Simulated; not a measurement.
# Rb3AlF6, r2SCAN: a self-consistent calculation at fixed positions

Program: an electronic-structure code (development build), plane waves with its own PAW datasets. The cell is a known structure type with other elements put in, then strained and with its atoms displaced. It was generated, and needn't be a real material.

## Input

Lengths are in Å, energies in eV and positions fractional. Keys for the starting density, mixing and convergence are left out.

```yaml
crystal:
  lattice:
    - [0.034465, 4.557732, 4.711943]
    - [4.66564, 0.086155, 4.660254]
    - [4.780433, 4.620835, -0.028638]
  atoms:
    - { symbol: Rb, position: [0.219205, 0.257145, 0.287629] }
    - { symbol: Rb, position: [0.744699, 0.702417, 0.78881] }
    - { symbol: Rb, position: [0.014484, 0.963214, 0.990124] }
    - { symbol: Al, position: [0.454385, 0.557859, 0.500775] }
    - { symbol: F, position: [0.267451, 0.715751, 0.29967] }
    - { symbol: F, position: [0.317559, 0.688025, 0.680147] }
    - { symbol: F, position: [0.696085, 0.271187, 0.741912] }
    - { symbol: F, position: [0.691223, 0.312718, 0.299923] }
    - { symbol: F, position: [0.33652, 0.298622, 0.664938] }
    - { symbol: F, position: [0.713954, 0.666275, 0.346329] }
kpoints:
  mp_grid: { grid: [4, 4, 4], shift: [0.0, 0.5, 0.0] }
magnetization:
  spin_polarized: false
scf:
  occupations: { method: methfessel_paxton, width: 0.1972 }
  lower_state_search: "off"
hamiltonian:
  pseudopotentials: { kind: paw }
  xc: r2scan
basis:
  ecutwfc: 500
```

## Result

- Free energy: -15246.7637 eV per cell, -1524.6764 eV per atom (its zero depends on the PAW datasets)
- Energy extrapolated to zero smearing: -15246.7637 eV per cell
- Valence electrons: 72
- k-points at the start of the run: 32
- Spin: not polarised

Electrons near each atom are the smooth valence density's integral over a sphere (radii in Å: Rb 1.40, Al 1.40, F 0.96). The spheres may overlap, only waves up to 11 Å⁻¹ are summed, and the values aren't ionic charges.

| Atom | Electrons |
|---|---|
| Rb 1 | 7.43 |
| Rb 2 | 7.43 |
| Rb 3 | 7.49 |
| Al 4 | 5.47 |
| F 5 | 6.78 |
| F 6 | 6.91 |
| F 7 | 6.71 |
| F 8 | 6.71 |
| F 9 | 6.76 |
| F 10 | 6.77 |

Long-wave Fourier components of the smooth valence density, as its integral over the cell times exp(-iG·r), in electrons:

| h k l | d, Å | Re | Im |
|---|---|---|---|
| 0 0 1 | 5.447 | -9.22 | 0.68 |
| 1 1 1 | 5.405 | -4.65 | 1.42 |
| 1 0 0 | 5.348 | -6.74 | -0.10 |
| 0 1 0 | 5.271 | -9.84 | 0.80 |
| 0 1 1 | 4.703 | 11.5 | 2.03 |
| 1 1 0 | 4.700 | 12.3 | -0.06 |
| 1 0 1 | 4.544 | 8.68 | -0.15 |
| 1 0 -1 | 3.353 | 10.4 | 7.19 |
| 1 1 2 | 3.322 | 5.89 | -2.05 |
| 1 2 1 | 3.296 | 7.52 | 3.18 |
| 2 1 1 | 3.276 | 6.35 | 2.56 |
| 0 1 -1 | 3.258 | 7.99 | 0.29 |
| 1 -1 0 | 3.217 | 5.84 | -4.92 |
| 0 1 2 | 2.865 | 5.36 | 2.55 |

This state isn't known to be the ground state.
